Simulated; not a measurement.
# Cs2SbAgCl6, a composed functional: a self-consistent calculation at fixed positions

Program: an electronic-structure code (development build), plane waves with its own PAW datasets. The cell matches entry 1546185 of the Crystallography Open Database, at 1.049 times its volume per atom.

## Input

Lengths are in Å, energies in eV and positions fractional. Keys for the starting density, mixing and convergence are left out.

```yaml
crystal:
  lattice:
    - [0.0, 5.417523, 5.417523]
    - [5.417523, 0.0, 5.417523]
    - [5.417523, 5.417523, 0.0]
  atoms:
    - { symbol: Cs, position: [0.25, 0.25, 0.25] }
    - { symbol: Cs, position: [0.75, 0.75, 0.75] }
    - { symbol: Sb, position: [0.0, 0.0, 0.0] }
    - { symbol: Ag, position: [0.5, 0.5, 0.5] }
    - { symbol: Cl, position: [0.75373, 0.24627, 0.24627] }
    - { symbol: Cl, position: [0.24627, 0.75373, 0.24627] }
    - { symbol: Cl, position: [0.24627, 0.75373, 0.75373] }
    - { symbol: Cl, position: [0.75373, 0.24627, 0.75373] }
    - { symbol: Cl, position: [0.24627, 0.24627, 0.75373] }
    - { symbol: Cl, position: [0.75373, 0.75373, 0.24627] }
kpoints:
  mp_grid: { grid: [3, 3, 3], shift: [0.0, 0.0, 0.0] }
magnetization:
  spin_polarized: false
scf:
  occupations: { method: fermi_dirac, width: 0.1076 }
  lower_state_search: "off"
hamiltonian:
  pseudopotentials: { kind: paw }
  xc: { exchange: r2scan, correlation: pbe }
basis:
  ecutwfc: 500
```

## Result

- Free energy: -31990.1657 eV per cell, -3199.0166 eV per atom (its zero depends on the PAW datasets)
- Energy extrapolated to zero smearing: -31990.1657 eV per cell
- Valence electrons: 94
- k-points at the start of the run: 4
- Spin: not polarised

Electrons near each atom are the smooth valence density's integral over a sphere (radii in Å: Cs 1.40, Sb 1.40, Ag 1.40, Cl 1.28). The spheres may overlap, only waves up to 11 Å⁻¹ are summed, and the values aren't ionic charges.

| Atom | Electrons |
|---|---|
| Cs 1 | 6.68 |
| Cs 2 | 6.68 |
| Sb 3 | 12.70 |
| Ag 4 | 17.84 |
| Cl 5 | 6.24 |
| Cl 6 | 6.24 |
| Cl 7 | 6.24 |
| Cl 8 | 6.24 |
| Cl 9 | 6.24 |
| Cl 10 | 6.24 |

Long-wave Fourier components of the smooth valence density, as its integral over the cell times exp(-iG·r), in electrons:

| h k l | d, Å | Re | Im |
|---|---|---|---|
| 0 0 1 | 6.256 | -3.50 | 0.00 |
| 0 1 0 | 6.256 | -3.50 | 0.00 |
| 1 0 0 | 6.256 | -3.50 | 0.00 |
| 1 1 1 | 6.256 | -3.50 | 0.00 |
| 0 1 1 | 5.418 | 27.9 | 0.00 |
| 1 0 1 | 5.418 | 27.9 | 0.00 |
| 1 1 0 | 5.418 | 27.9 | 0.00 |
| 0 1 -1 | 3.831 | 24.3 | 0.00 |
| 1 0 -1 | 3.831 | 24.3 | 0.00 |
| 1 1 2 | 3.831 | 24.3 | 0.00 |
| 1 2 1 | 3.831 | 24.3 | 0.00 |
| 1 -1 0 | 3.831 | 24.3 | 0.00 |
| 2 1 1 | 3.831 | 24.3 | 0.00 |
| 0 2 1 | 3.267 | -4.30 | 0.00 |

This state isn't known to be the ground state.
